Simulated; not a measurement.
# Mo2P3Er2, a composed functional: a self-consistent calculation at fixed positions

Program: an electronic-structure code (development build), plane waves with its own PAW datasets. The cell is a known structure type with other elements put in, then strained and with its atoms displaced. It was generated, and needn't be a real material.

## Input

Lengths are in Å, energies in eV and positions fractional. Keys for the starting density, mixing and convergence are left out.

```yaml
crystal:
  lattice:
    - [0.085282, 3.616128, 0.012703]
    - [6.268171, -1.659101, 0.139516]
    - [2.101395, 0.032565, -5.836326]
  atoms:
    - { symbol: Mo, position: [0.152987, 0.318152, 0.653511] }
    - { symbol: Mo, position: [0.861301, 0.684394, 0.33829] }
    - { symbol: P, position: [0.98854, 0.997077, 0.005717] }
    - { symbol: Er, position: [0.358695, 0.783288, 0.827311] }
    - { symbol: Er, position: [0.611474, 0.204411, 0.173188] }
    - { symbol: P, position: [0.765105, 0.495434, 0.749355] }
    - { symbol: P, position: [0.262044, 0.497895, 0.2524] }
kpoints:
  mp_grid: { grid: [5, 3, 3], shift: [0.0, 0.5, 0.5] }
magnetization:
  spin_polarized: false
scf:
  occupations: { method: fermi_dirac }
  lower_state_search: "off"
hamiltonian:
  pseudopotentials: { kind: paw }
  xc: { exchange: slater, correlation: lyp }
basis:
  ecutwfc: 420
```

## Result

- Free energy: -35274.3769 eV per cell, -5039.1967 eV per atom (its zero depends on the PAW datasets)
- Energy extrapolated to zero smearing: -35273.8355 eV per cell
- Valence electrons: 87
- k-points at the start of the run: 23
- Spin: not polarised

Electrons near each atom are the smooth valence density's integral over a sphere (radii in Å: Mo 1.40, P 1.39, Er 1.40). The spheres may overlap, only waves up to 11 Å⁻¹ are summed, and the values aren't ionic charges.

| Atom | Electrons |
|---|---|
| Mo 1 | 12.89 |
| Mo 2 | 12.89 |
| P 3 | 4.98 |
| Er 4 | 20.18 |
| Er 5 | 20.20 |
| P 6 | 5.21 |
| P 7 | 5.20 |

Long-wave Fourier components of the smooth valence density, as its integral over the cell times exp(-iG·r), in electrons:

| h k l | d, Å | Re | Im |
|---|---|---|---|
| 0 1 0 | 5.982 | -4.08 | 0.36 |
| 0 0 1 | 5.883 | 8.92 | -0.50 |
| 0 1 1 | 5.075 | -1.91 | -0.70 |
| 0 1 -1 | 3.655 | 24.3 | 1.77 |
| 1 0 0 | 3.504 | -8.85 | -2.42 |
| 1 -1 0 | 3.415 | -16.6 | -1.67 |
| 1 0 1 | 3.134 | 12.4 | 1.17 |
| 0 2 1 | 3.091 | -26.9 | -1.91 |
| 1 -1 -1 | 3.084 | 6.89 | 0.17 |
| 0 1 2 | 3.050 | -32.4 | -1.51 |
| 0 2 0 | 2.991 | -30.2 | -1.58 |
| 0 0 2 | 2.942 | -23.9 | -0.38 |
| 1 0 -1 | 2.901 | -36.9 | -1.64 |
| 1 -1 1 | 2.838 | -33.5 | -1.48 |

This state isn't known to be the ground state.
